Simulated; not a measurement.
# RbSb4As3, a composed functional: a self-consistent calculation at fixed positions

Program: an electronic-structure code (development build), plane waves with its own PAW datasets. The cell is a known structure type with other elements put in, at an estimated volume. It was generated, and needn't be a real material.

## Input

Lengths are in Å, energies in eV and positions fractional. Keys for the starting density, mixing and convergence are left out.

```yaml
crystal:
  lattice:
    - [4.5919, 0.0, 0.0]
    - [-2.29595, 3.976705, 0.0]
    - [-2.29595, 1.325568, 12.636478]
  atoms:
    - { symbol: Rb, position: [0.5, 0.5, 0.5] }
    - { symbol: Sb, position: [0.08647, 0.91353, 0.25941] }
    - { symbol: Sb, position: [0.91353, 0.08647, 0.74059] }
    - { symbol: Sb, position: [0.30242, 0.69758, 0.90726] }
    - { symbol: Sb, position: [0.69758, 0.30242, 0.09274] }
    - { symbol: As, position: [0.231, 0.769, 0.693] }
    - { symbol: As, position: [0.769, 0.231, 0.307] }
    - { symbol: As, position: [0.0, 0.0, 0.0] }
kpoints:
  mp_grid: { grid: [5, 5, 2], shift: [0.0, 0.0, 0.5] }
magnetization:
  spin_polarized: false
scf:
  occupations: { method: fermi_dirac }
  lower_state_search: "off"
hamiltonian:
  pseudopotentials: { kind: paw }
  xc: { exchange: r2scan, correlation: pbe }
basis:
  ecutwfc: 500
```

## Result

- Free energy: -43861.9327 eV per cell, -5482.7416 eV per atom (its zero depends on the PAW datasets)
- Energy extrapolated to zero smearing: -43861.8508 eV per cell
- Valence electrons: 114
- k-points at the start of the run: 15
- Spin: not polarised

Electrons near each atom are the smooth valence density's integral over a sphere (radii in Å: Rb 1.40, Sb 1.40, As 1.40). The spheres may overlap, only waves up to 11 Å⁻¹ are summed, and the values aren't ionic charges.

| Atom | Electrons |
|---|---|
| Rb 1 | 7.47 |
| Sb 2 | 13.06 |
| Sb 3 | 13.06 |
| Sb 4 | 13.03 |
| Sb 5 | 13.03 |
| As 6 | 14.11 |
| As 7 | 14.11 |
| As 8 | 13.88 |

Long-wave Fourier components of the smooth valence density, as its integral over the cell times exp(-iG·r), in electrons:

| h k l | d, Å | Re | Im |
|---|---|---|---|
| 0 0 1 | 12.636 | 18.3 | 0.00 |
| 0 0 2 | 6.318 | -15.2 | 0.00 |
| 0 0 3 | 4.212 | 27.4 | 0.00 |
| 0 1 0 | 3.955 | 20.4 | 0.00 |
| 1 0 0 | 3.955 | 20.4 | 0.00 |
| 1 -1 -1 | 3.955 | 20.4 | 0.00 |
| 0 1 1 | 3.892 | -12.5 | 0.00 |
| 1 0 -1 | 3.892 | -12.5 | 0.00 |
| 1 -1 0 | 3.892 | -12.5 | 0.00 |
| 0 1 -1 | 3.667 | 30.0 | 0.00 |
| 1 0 1 | 3.667 | 30.0 | 0.00 |
| 1 -1 -2 | 3.667 | 30.0 | 0.00 |
| 1 -1 1 | 3.522 | -19.6 | 0.00 |
| 0 1 2 | 3.522 | -19.6 | 0.00 |

This state isn't known to be the ground state.
